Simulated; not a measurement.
# YN, PBE: a self-consistent calculation at fixed positions

Program: an electronic-structure code (development build), plane waves with its own PAW datasets. The cell is a slab in vacuum. It was generated, and needn't be a real material.

## Input

Lengths are in Å, energies in eV and positions fractional. Keys for the starting density, mixing and convergence are left out.

```yaml
crystal:
  lattice:
    - [3.53793, 0.0, 0.0]
    - [1.850239, 2.857407, 0.0]
    - [0.0, 0.0, 15.502979]
  atoms:
    - { symbol: "Y", position: [0.086649, 0.064437, 0.033575] }
    - { symbol: "N", position: [0.744353, 0.76089, 0.13011] }
kpoints:
  mp_grid: { grid: [6, 6, 1], shift: [0.5, 0.5, 0.0] }
magnetization:
  spin_polarized: false
scf:
  occupations: { method: fermi_dirac }
  lower_state_search: "off"
hamiltonian:
  pseudopotentials: { kind: paw }
  xc: pbe
basis:
  ecutwfc: 420
```

## Result

- Free energy: -4230.7645 eV per cell, -2115.3822 eV per atom (its zero depends on the PAW datasets)
- Energy extrapolated to zero smearing: -4230.7357 eV per cell
- Valence electrons: 16
- k-points at the start of the run: 18
- Spin: not polarised

Electrons near each atom are the smooth valence density's integral over a sphere (radii in Å: Y 1.40, N 1.02). The spheres may overlap, only waves up to 11 Å⁻¹ are summed, and the values aren't ionic charges.

| Atom | Electrons |
|---|---|
| Y 1 | 8.93 |
| N 2 | 4.41 |

Long-wave Fourier components of the smooth valence density, as its integral over the cell times exp(-iG·r), in electrons:

| h k l | d, Å | Re | Im |
|---|---|---|---|
| 0 0 1 | 15.503 | 13.7 | -5.93 |
| 0 0 2 | 7.752 | 8.26 | -8.75 |
| 0 0 3 | 5.168 | 3.08 | -7.71 |
| 0 0 4 | 3.876 | 0.54 | -4.67 |
| 0 0 5 | 3.101 | 0.68 | -2.16 |
| 1 1 0 | 3.046 | -0.34 | -4.19 |
| 1 1 1 | 2.989 | -0.19 | -2.28 |
| 1 1 -1 | 2.989 | 1.43 | -5.83 |
| 1 0 0 | 2.970 | 4.28 | 0.69 |
| 1 0 1 | 2.917 | 5.96 | -1.09 |
| 1 0 -1 | 2.917 | 2.33 | 0.55 |
| 0 1 0 | 2.857 | 4.75 | 1.29 |
| 1 1 2 | 2.835 | 1.18 | -1.66 |
| 1 1 -2 | 2.835 | 4.26 | -5.66 |

This state isn't known to be the ground state.
